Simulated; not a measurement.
# LaH2, a composed functional: a self-consistent calculation at fixed positions

Program: an electronic-structure code (development build), plane waves with its own PAW datasets. The cell is a known structure type with other elements put in, at an estimated volume. It was generated, and needn't be a real material.

## Input

Lengths are in Å, energies in eV and positions fractional. Keys for the starting density, mixing and convergence are left out.

```yaml
crystal:
  lattice:
    - [0.0, 2.770542, 2.770542]
    - [2.770542, 0.0, 2.770542]
    - [2.770542, 2.770542, 0.0]
  atoms:
    - { symbol: La, position: [0.0, 0.0, 0.0] }
    - { symbol: H, position: [0.25, 0.25, 0.25] }
    - { symbol: H, position: [0.75, 0.75, 0.75] }
kpoints:
  mp_grid: { grid: [3, 3, 3], shift: [0, 0, 0] }
magnetization:
  spin_polarized: false
scf:
  occupations: { method: fermi_dirac }
hamiltonian:
  pseudopotentials: { kind: paw }
  xc: { preset: r2scan0, exx: 0.17 }
basis:
  ecutwfc: 500
```

## Result

The hybrid ran on the mesh above. Its free energy and density were then corrected to a 6×6×6 mesh, by adding the change that an r2SCAN run showed between the two meshes.

- Free energy: -6298.7124 eV per cell, -2099.5708 eV per atom (its zero depends on the PAW datasets)
- Valence electrons: 13
- k-points at the start of the run: 4
- Spin: not polarised

Electrons near each atom are the smooth valence density's integral over a sphere (radii in Å: La 1.40, H 0.66). The spheres may overlap, only waves up to 11 Å⁻¹ are summed, and the values aren't ionic charges.

| Atom | Electrons |
|---|---|
| La 1 | 8.16 |
| H 2 | 0.70 |
| H 3 | 0.70 |

Long-wave Fourier components of the smooth valence density, as its integral over the cell times exp(-iG·r), in electrons:

| h k l | d, Å | Re | Im |
|---|---|---|---|
| 0 0 1 | 3.199 | 4.36 | 0.00 |
| 0 1 0 | 3.199 | 4.36 | 0.00 |
| 1 0 0 | 3.199 | 4.36 | 0.00 |
| 1 1 1 | 3.199 | 4.36 | 0.00 |
| 0 1 1 | 2.771 | 1.99 | 0.00 |
| 1 0 1 | 2.771 | 1.99 | 0.00 |
| 1 1 0 | 2.771 | 1.99 | 0.00 |
| 0 1 -1 | 1.959 | 2.30 | 0.00 |
| 1 0 -1 | 1.959 | 2.30 | 0.00 |
| 1 1 2 | 1.959 | 2.30 | 0.00 |
| 1 2 1 | 1.959 | 2.30 | 0.00 |
| 1 -1 0 | 1.959 | 2.30 | 0.00 |
| 2 1 1 | 1.959 | 2.30 | 0.00 |
| 0 1 2 | 1.671 | 0.51 | 0.00 |

This state isn't known to be the ground state.
